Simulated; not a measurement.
# In2TiTe4, PBE +U with spin-orbit coupling: a self-consistent calculation at fixed positions

Program: an electronic-structure code (development build), plane waves with its own PAW datasets. The cell is a known structure type with other elements put in, at an estimated volume. It was generated, and needn't be a real material.

## Input

Lengths are in Å, energies in eV and positions fractional. Keys for the starting density, mixing and convergence are left out.

```yaml
crystal:
  lattice:
    - [0.0, 6.098679, 0.0]
    - [6.098679, 0.0, 0.0]
    - [3.049339, 3.049339, -6.096686]
  atoms:
    - { symbol: In, position: [0.5, 0.5, 0.0] }
    - { symbol: In, position: [0.75, 0.25, 0.5] }
    - { symbol: Ti, position: [0.0, 0.0, 0.0], spin: 1, spin_axis: [0.40834, 0.40834, -0.81641] }
    - { symbol: Te, position: [0.375, 0.375, 0.75] }
    - { symbol: Te, position: [0.625, 0.125, 0.25] }
    - { symbol: Te, position: [0.875, 0.875, 0.75] }
    - { symbol: Te, position: [0.125, 0.625, 0.25] }
kpoints:
  mp_grid: { grid: [4, 4, 3], shift: [0.5, 0.5, 0.5] }
magnetization:
  noncollinear: true
  spin_orbit: true
scf:
  occupations: { method: gaussian, width: 0.0307 }
hamiltonian:
  pseudopotentials: { kind: paw_fr }
  xc: pbe
  hubbard:
    projectors: all-electron-ortho-atomic
    sites: [{ species: Ti, l: d, u_eff: 4.23 }]
basis:
  ecutwfc: 420
```

## Result

- Free energy: -41628.3133 eV per cell, -5946.9019 eV per atom (its zero depends on the PAW datasets)
- Energy extrapolated to zero smearing: -41628.3133 eV per cell
- Valence electrons: 102
- k-points at the start of the run: 48
- Spin: spinor wavefunctions
- Total spin moment of the cell: about (0.8, 0.8, -1.6) μB

Electrons near each atom are the smooth valence density's integral over a sphere (radii in Å: In 1.40, Ti 1.40, Te 1.40). The spheres may overlap, only waves up to 11 Å⁻¹ are summed, and the values aren't ionic charges. The spin moments are the program's own, under a smooth weight round each atom that overlaps its neighbours', so an atom can show some of a neighbour's spin and they needn't add up to the total.

| Atom | Electrons | Spin moment (x, y, z), μB |
|---|---|---|
| In 1 | 11.69 | 0.01, 0.01, -0.01 |
| In 2 | 11.70 | 0.01, 0.01, -0.01 |
| Ti 3 | 10.90 | 0.58, 0.58, -1.17 |
| Te 4 | 14.33 | 0.00, 0.00, 0.00 |
| Te 5 | 14.33 | 0.00, 0.00, 0.00 |
| Te 6 | 14.33 | 0.00, 0.00, 0.00 |
| Te 7 | 14.33 | 0.00, 0.00, 0.00 |

Eigenvalues of the Hubbard occupation matrices (spin and orbital together):

- Ti 3 3d: 0.03 0.04 0.10 0.11 0.11 0.13 0.14 0.15 0.96 0.96

Long-wave Fourier components of the smooth valence density, as its integral over the cell times exp(-iG·r), in electrons:

| h k l | d, Å | Re | Im |
|---|---|---|---|
| 0 0 1 | 6.097 | 10.3 | 0.00 |
| 0 1 0 | 5.455 | -0.68 | -10.6 |
| 1 0 0 | 5.455 | -0.68 | 10.6 |
| 0 1 1 | 5.455 | -0.68 | 10.6 |
| 1 0 1 | 5.455 | -0.68 | -10.6 |
| 1 -1 0 | 4.312 | 8.96 | 0.00 |
| 1 1 1 | 4.312 | 8.96 | 0.00 |
| 1 1 0 | 3.521 | 25.2 | 42.9 |
| 1 -1 1 | 3.521 | 25.2 | 42.9 |
| 1 -1 -1 | 3.521 | 25.2 | -42.9 |
| 1 1 2 | 3.521 | 25.2 | -42.9 |
| 0 1 -1 | 3.382 | -0.27 | 8.14 |
| 1 0 -1 | 3.382 | -0.27 | -8.14 |
| 0 1 2 | 3.382 | -0.27 | -8.14 |

This state isn't known to be the ground state.
